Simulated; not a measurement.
# Ru2LiN6Cu3, a composed functional: a self-consistent calculation at fixed positions

Program: an electronic-structure code (development build), plane waves with its own PAW datasets. The cell is a known structure type with other elements put in, then strained and with its atoms displaced. It was generated, and needn't be a real material.

## Input

Lengths are in Å, energies in eV and positions fractional. Keys for the starting density, mixing and convergence are left out.

```yaml
crystal:
  lattice:
    - [2.557297, 4.311847, -0.037961]
    - [2.589833, -4.330665, -0.043697]
    - [1.839405, -0.010354, -6.102062]
  atoms:
    - { symbol: Ru, position: [0.336913, 0.67362, 0.999155] }
    - { symbol: Ru, position: [0.666494, 0.327062, 0.007681] }
    - { symbol: Li, position: [0.003609, 0.006663, 0.998202] }
    - { symbol: "N", position: [0.381556, 0.389439, 0.859041] }
    - { symbol: "N", position: [0.617427, 0.614903, 0.150576] }
    - { symbol: "N", position: [0.727301, 0.062698, 0.827994] }
    - { symbol: "N", position: [0.921589, 0.284982, 0.164066] }
    - { symbol: "N", position: [0.283058, 0.924314, 0.166849] }
    - { symbol: "N", position: [0.076955, 0.719479, 0.83138] }
    - { symbol: Cu, position: [0.813049, 0.156192, 0.505733] }
    - { symbol: Cu, position: [0.188616, 0.834375, 0.502354] }
    - { symbol: Cu, position: [0.487184, 0.484684, 0.503749] }
kpoints:
  mp_grid: { grid: [4, 4, 3], shift: [0.0, 0.5, 0.5] }
magnetization:
  spin_polarized: false
scf:
  occupations: { method: fermi_dirac, width: 0.0173 }
  lower_state_search: "off"
hamiltonian:
  pseudopotentials: { kind: paw }
  xc:
    exchange: { pbe: { weight: 1.0, kappa: 1.186, mu: 0.191 } }
    correlation: pbe
basis:
  ecutwfc: 420
```

## Result

- Free energy: -34063.2565 eV per cell, -2838.6047 eV per atom (its zero depends on the PAW datasets)
- Energy extrapolated to zero smearing: -34063.2521 eV per cell
- Valence electrons: 122
- k-points at the start of the run: 24
- Spin: not polarised

Electrons near each atom are the smooth valence density's integral over a sphere (radii in Å: Ru 1.40, Li 1.40, N 1.02, Cu 1.40). The spheres may overlap, only waves up to 11 Å⁻¹ are summed, and the values aren't ionic charges.

| Atom | Electrons |
|---|---|
| Ru 1 | 16.50 |
| Ru 2 | 16.37 |
| Li 3 | 4.24 |
| N 4 | 4.93 |
| N 5 | 4.90 |
| N 6 | 4.86 |
| N 7 | 4.96 |
| N 8 | 4.92 |
| N 9 | 4.88 |
| Cu 10 | 18.46 |
| Cu 11 | 18.45 |
| Cu 12 | 18.18 |

Long-wave Fourier components of the smooth valence density, as its integral over the cell times exp(-iG·r), in electrons:

| h k l | d, Å | Re | Im |
|---|---|---|---|
| 0 0 1 | 6.072 | -8.05 | 0.73 |
| 1 -1 0 | 4.321 | -14.8 | 0.95 |
| 0 1 0 | 4.278 | -8.27 | -0.71 |
| 1 0 0 | 4.253 | -14.1 | -1.24 |
| 0 1 1 | 4.038 | -10.6 | 1.67 |
| 1 0 1 | 4.015 | -5.66 | 1.90 |
| 1 -1 -1 | 3.523 | -5.24 | -0.51 |
| 1 -1 1 | 3.519 | -7.95 | 0.40 |
| 0 1 -1 | 3.128 | -9.11 | 0.36 |
| 1 0 -1 | 3.120 | -5.97 | 0.63 |
| 0 0 2 | 3.036 | 55.7 | -3.05 |
| 0 1 2 | 2.860 | -7.33 | -1.16 |
| 1 0 2 | 2.851 | -8.92 | -0.98 |
| 1 1 1 | 2.560 | -34.1 | -2.63 |

This state isn't known to be the ground state.
